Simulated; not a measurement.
# Ga4Na, HSE06: a self-consistent calculation at fixed positions

Program: an electronic-structure code (development build), plane waves with its own PAW datasets. The cell is a crystal's, with a point defect. It was generated, and needn't be a real material.

## Input

Lengths are in Å, energies in eV and positions fractional. Keys for the starting density, mixing and convergence are left out.

```yaml
crystal:
  lattice:
    - [-0.027331, 4.135339, -0.02002]
    - [4.161487, -0.027331, 0.015278]
    - [2.046837, 2.080528, -5.736016]
  atoms:
    - { symbol: Ga, position: [0.405941, 0.418223, 0.239238] }
    - { symbol: Ga, position: [0.654951, 0.667658, 0.746264] }
    - { symbol: Ga, position: [0.995134, 0.991691, 0.021592] }
    - { symbol: Ga, position: [0.721527, 0.263042, 0.522712] }
    - { symbol: Na, position: [0.231611, 0.699908, 0.49954] }
kpoints:
  mp_grid: { grid: [3, 3, 2], shift: [0, 0, 0] }
magnetization:
  spin_polarized: false
scf:
  occupations: { method: fermi_dirac }
hamiltonian:
  pseudopotentials: { kind: paw }
  xc: hse06
basis:
  ecutwfc: 420
```

## Result

The hybrid ran on the mesh above. Its free energy and density were then corrected to a 5×5×3 mesh, by adding the change that a PBE run showed between the two meshes.

- Free energy: -16618.1573 eV per cell, -3323.6315 eV per atom (its zero depends on the PAW datasets)
- Valence electrons: 61
- k-points at the start of the run: 10
- Spin: not polarised

Electrons near each atom are the smooth valence density's integral over a sphere (radii in Å: Ga 1.40, Na 1.40). The spheres may overlap, only waves up to 11 Å⁻¹ are summed, and the values aren't ionic charges.

| Atom | Electrons |
|---|---|
| Ga 1 | 11.96 |
| Ga 2 | 12.06 |
| Ga 3 | 11.60 |
| Ga 4 | 12.20 |
| Na 5 | 8.75 |

Long-wave Fourier components of the smooth valence density, as its integral over the cell times exp(-iG·r), in electrons:

| h k l | d, Å | Re | Im |
|---|---|---|---|
| 0 0 1 | 5.733 | -7.59 | 0.10 |
| 0 1 0 | 3.921 | -6.94 | 1.07 |
| 0 1 1 | 3.903 | 0.34 | 5.58 |
| 1 0 1 | 3.901 | -4.99 | -2.02 |
| 1 0 0 | 3.878 | -5.07 | 6.00 |
| 1 -1 0 | 2.953 | 11.7 | 0.20 |
| 1 1 1 | 2.914 | 10.3 | -10.0 |
| 0 0 2 | 2.867 | 6.03 | -6.46 |
| 0 1 -1 | 2.825 | 21.5 | 0.45 |
| 1 0 2 | 2.820 | 22.0 | -1.00 |
| 0 1 2 | 2.805 | 15.0 | -6.05 |
| 1 0 -1 | 2.794 | 22.3 | -3.27 |
| 1 -1 1 | 2.638 | 23.1 | -1.48 |
| 1 -1 -1 | 2.612 | 22.4 | 3.01 |

This state isn't known to be the ground state.
